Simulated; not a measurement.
# Ge2Fe4O7, PBE +U: a self-consistent calculation at fixed positions

Program: an electronic-structure code (development build), plane waves with its own PAW datasets. The cell is a crystal's, with a point defect. It was generated, and needn't be a real material.

## Input

Lengths are in Å, energies in eV and positions fractional. Keys for the starting density, mixing and convergence are left out.

```yaml
crystal:
  lattice:
    - [-0.004216, 4.112866, 4.122693]
    - [4.114867, 0.004444, 4.114034]
    - [4.119086, 4.108425, 0.000225]
  atoms:
    - { symbol: Ge, position: [0.148259, 0.108568, 0.094679], spin: 0.0 }
    - { symbol: Ge, position: [0.888678, 0.886609, 0.868022], spin: 0.0 }
    - { symbol: Fe, position: [0.517566, 0.464968, 0.482105], spin: 4.0 }
    - { symbol: Fe, position: [0.031423, 0.541308, 0.505618], spin: 4.0 }
    - { symbol: Fe, position: [0.564649, 0.481749, 0.998924], spin: -4.0 }
    - { symbol: Fe, position: [0.474408, 0.991503, 0.469272], spin: 4.0 }
    - { symbol: O, position: [0.243309, 0.272746, 0.205035], spin: 0.0 }
    - { symbol: O, position: [0.259319, 0.747536, 0.793315], spin: 0.0 }
    - { symbol: O, position: [0.777708, 0.236494, 0.752447], spin: 0.0 }
    - { symbol: O, position: [0.796116, 0.294363, 0.1848], spin: 0.0 }
    - { symbol: O, position: [0.773917, 0.75372, 0.730419], spin: 0.0 }
    - { symbol: O, position: [0.261989, 0.768773, 0.231358], spin: 0.0 }
    - { symbol: O, position: [0.761604, 0.738053, 0.242731], spin: 0.0 }
kpoints:
  mp_grid: { grid: [4, 4, 4], shift: [0.0, 0.5, 0.5] }
magnetization:
  spin_polarized: true
scf:
  occupations: { method: fermi_dirac }
hamiltonian:
  pseudopotentials: { kind: paw }
  xc: pbe
  hubbard:
    projectors: all-electron-ortho-atomic
    sites: [{ species: Fe, l: d, u_eff: 6.08 }]
basis:
  ecutwfc: 420
```

## Result

- Free energy: -30470.4211 eV per cell, -2343.8785 eV per atom (its zero depends on the PAW datasets)
- Energy extrapolated to zero smearing: -30470.4204 eV per cell
- Valence electrons: 134
- k-points at the start of the run: 32
- Spin: collinear
- Total spin moment of the cell: about 8.0 μB

Electrons near each atom are the smooth valence density's integral over a sphere (radii in Å: Ge 1.40, Fe 1.40, O 0.95). The spheres may overlap, only waves up to 11 Å⁻¹ are summed, and the values aren't ionic charges. The spin moments are the program's own, from other spheres that don't overlap.

| Atom | Electrons | Spin moment, μB |
|---|---|---|
| Ge 1 | 15.05 | 0.01 |
| Ge 2 | 14.98 | 0.00 |
| Fe 3 | 15.40 | 3.34 |
| Fe 4 | 15.90 | 3.17 |
| Fe 5 | 16.37 | -3.04 |
| Fe 6 | 15.54 | 3.30 |
| O 7 | 5.76 | 0.03 |
| O 8 | 5.79 | 0.05 |
| O 9 | 5.87 | 0.01 |
| O 10 | 5.98 | -0.01 |
| O 11 | 5.85 | 0.04 |
| O 12 | 5.98 | 0.04 |
| O 13 | 5.80 | 0.09 |

Long-wave Fourier components of the smooth valence density, as its integral over the cell times exp(-iG·r), in electrons:

| h k l | d, Å | Re | Im |
|---|---|---|---|
| 1 0 0 | 4.758 | -7.19 | 5.01 |
| 1 1 1 | 4.752 | 9.67 | -3.06 |
| 0 0 1 | 4.752 | -3.93 | -6.41 |
| 0 1 0 | 4.745 | -10.2 | 5.35 |
| 0 1 1 | 4.119 | -2.14 | -3.45 |
| 1 1 0 | 4.118 | 6.39 | -2.60 |
| 1 0 1 | 4.108 | -3.50 | 10.6 |
| 1 0 -1 | 2.915 | 24.0 | -2.29 |
| 2 1 1 | 2.912 | -13.3 | -4.20 |
| 1 2 1 | 2.909 | -12.5 | 20.2 |
| 1 1 2 | 2.909 | -19.6 | 1.88 |
| 1 -1 0 | 2.909 | 12.1 | -12.6 |
| 0 1 -1 | 2.905 | 21.2 | -6.52 |
| 2 1 0 | 2.486 | -26.5 | 13.9 |

This state isn't known to be the ground state.
